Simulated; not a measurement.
# Sr7O8, r2SCAN +U: a self-consistent calculation at fixed positions

Program: an electronic-structure code (development build), plane waves with its own PAW datasets. The cell is a crystal's, with a point defect. It was generated, and needn't be a real material.

## Input

Lengths are in Å, energies in eV and positions fractional. Keys for the starting density, mixing and convergence are left out.

```yaml
crystal:
  lattice:
    - [0.0, 5.16034835, 5.16034835]
    - [5.16034835, 0.0, 5.16034835]
    - [5.16034835, 5.16034835, 0.0]
  atoms:
    - { symbol: Sr, position: [0.0, 0.0, 0.5] }
    - { symbol: Sr, position: [0.0, 0.5, 0.0] }
    - { symbol: Sr, position: [0.0, 0.5, 0.5] }
    - { symbol: Sr, position: [0.5, 0.0, 0.0] }
    - { symbol: Sr, position: [0.5, 0.0, 0.5] }
    - { symbol: Sr, position: [0.5, 0.5, 0.0] }
    - { symbol: Sr, position: [0.5, 0.5, 0.5] }
    - { symbol: O, position: [0.25, 0.25, 0.25] }
    - { symbol: O, position: [0.251449951, 0.251449951, 0.748550049] }
    - { symbol: O, position: [0.251449951, 0.748550049, 0.251449951] }
    - { symbol: O, position: [0.251449951, 0.748550049, 0.748550049] }
    - { symbol: O, position: [0.748550049, 0.251449951, 0.251449951] }
    - { symbol: O, position: [0.748550049, 0.251449951, 0.748550049] }
    - { symbol: O, position: [0.748550049, 0.748550049, 0.251449951] }
    - { symbol: O, position: [0.75, 0.75, 0.75] }
kpoints:
  mp_grid: { grid: [3, 3, 3], shift: [0.0, 0.0, 0.0] }
magnetization:
  spin_polarized: true
  initial_magnetization: 1.0
scf:
  occupations: { method: fermi_dirac }
hamiltonian:
  pseudopotentials: { kind: paw }
  xc: r2scan
  hubbard:
    projectors: all-electron-ortho-atomic
    sites: [{ species: O, l: p, u_eff: 7.74 }]
basis:
  ecutwfc: 500
total_charge: -1
```

## Result

- Free energy: -29433.2885 eV per cell, -1962.2192 eV per atom (its zero depends on the PAW datasets)
- Energy extrapolated to zero smearing: -29433.2885 eV per cell
- Valence electrons: 119
- k-points at the start of the run: 14 (the crystal's symmetry wasn't imposed)
- Spin: collinear
- Total spin moment of the cell: about -1.0 μB

Electrons near each atom are the smooth valence density's integral over a sphere (radii in Å: Sr 1.40, O 0.95). The spheres may overlap, only waves up to 11 Å⁻¹ are summed, and the values aren't ionic charges. The spin moments are the program's own, from other spheres that don't overlap.

| Atom | Electrons | Spin moment, μB |
|---|---|---|
| Sr 1 | 8.08 | 0.00 |
| Sr 2 | 8.08 | 0.00 |
| Sr 3 | 8.09 | 0.00 |
| Sr 4 | 8.09 | 0.00 |
| Sr 5 | 8.08 | 0.00 |
| Sr 6 | 8.08 | 0.00 |
| Sr 7 | 8.13 | -0.01 |
| O 8 | 5.78 | 0.00 |
| O 9 | 5.74 | 0.00 |
| O 10 | 5.74 | 0.00 |
| O 11 | 5.73 | -0.01 |
| O 12 | 5.51 | -0.90 |
| O 13 | 5.74 | 0.00 |
| O 14 | 5.74 | 0.00 |
| O 15 | 5.78 | 0.00 |

Long-wave Fourier components of the smooth valence density, as its integral over the cell times exp(-iG·r), in electrons:

| h k l | d, Å | Re | Im |
|---|---|---|---|
| 0 0 1 | 5.959 | -7.96 | 0.41 |
| 0 1 0 | 5.959 | -7.96 | 0.41 |
| 1 0 0 | 5.959 | -7.96 | -0.41 |
| 1 1 1 | 5.959 | -7.96 | 0.41 |
| 0 1 1 | 5.160 | -6.54 | 0.03 |
| 1 0 1 | 5.160 | -7.49 | 0.00 |
| 1 1 0 | 5.160 | -7.49 | 0.00 |
| 0 1 -1 | 3.649 | -6.06 | 0.00 |
| 1 0 -1 | 3.649 | -5.34 | -0.03 |
| 1 1 2 | 3.649 | -5.34 | 0.03 |
| 1 2 1 | 3.649 | -5.34 | 0.03 |
| 1 -1 0 | 3.649 | -5.34 | -0.03 |
| 2 1 1 | 3.649 | -6.06 | 0.00 |
| 0 1 2 | 3.112 | -4.73 | -0.11 |

This state isn't known to be the ground state.
